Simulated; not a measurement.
# Cs, PBE: a self-consistent calculation at fixed positions

Program: an electronic-structure code (development build), plane waves with its own PAW datasets. The system is an isolated atom, molecule or cluster in a periodic box.

## Input

Lengths are in Å, energies in eV and positions fractional. Keys for the starting density, mixing and convergence are left out.

```yaml
crystal:
  lattice:
    - [9.170525, 0.0, 0.0]
    - [0.0, 5.94745, 0.0]
    - [0.0, 0.0, 8.297047]
  atoms:
    - { symbol: Cs, position: [0.386675, 0.496692, 0.381275] }
kpoints:
  mp_grid: { grid: [1, 1, 1], shift: [0.0, 0.0, 0.0] }
magnetization:
  spin_polarized: false
scf:
  occupations: { method: fermi_dirac }
  lower_state_search: "off"
hamiltonian:
  pseudopotentials: { kind: paw }
  xc: pbe
basis:
  ecutwfc: 420
```

## Result

- Free energy: -5670.7325 eV per cell, -5670.7325 eV per atom (its zero depends on the PAW datasets)
- Energy extrapolated to zero smearing: -5670.6632 eV per cell
- Valence electrons: 9
- k-points at the start of the run: 1
- Spin: not polarised

Electrons near each atom are the smooth valence density's integral over a sphere (radii in Å: Cs 1.40). The spheres may overlap, only waves up to 11 Å⁻¹ are summed, and the values aren't ionic charges.

| Atom | Electrons |
|---|---|
| Cs 1 | 6.65 |

Long-wave Fourier components of the smooth valence density, as its integral over the cell times exp(-iG·r), in electrons:

| h k l | d, Å | Re | Im |
|---|---|---|---|
| 1 0 0 | 9.171 | -5.81 | -5.01 |
| 0 0 1 | 8.297 | -5.42 | -5.01 |
| 1 0 1 | 6.153 | 0.73 | 6.49 |
| 1 0 -1 | 6.153 | 6.53 | -0.22 |
| 0 1 0 | 5.947 | -6.21 | -0.13 |
| 1 1 0 | 4.990 | 4.17 | 3.76 |
| 1 -1 0 | 4.990 | 4.33 | 3.58 |
| 0 1 1 | 4.834 | 3.95 | 3.81 |
| 0 1 -1 | 4.834 | 4.11 | -3.64 |
| 2 0 0 | 4.585 | 0.79 | 5.33 |
| 1 1 1 | 4.276 | -0.46 | -4.94 |
| 1 1 -1 | 4.276 | -4.96 | 0.07 |
| 1 -1 1 | 4.276 | -0.66 | -4.91 |
| 1 -1 -1 | 4.276 | -4.95 | 0.27 |

This state isn't known to be the ground state.
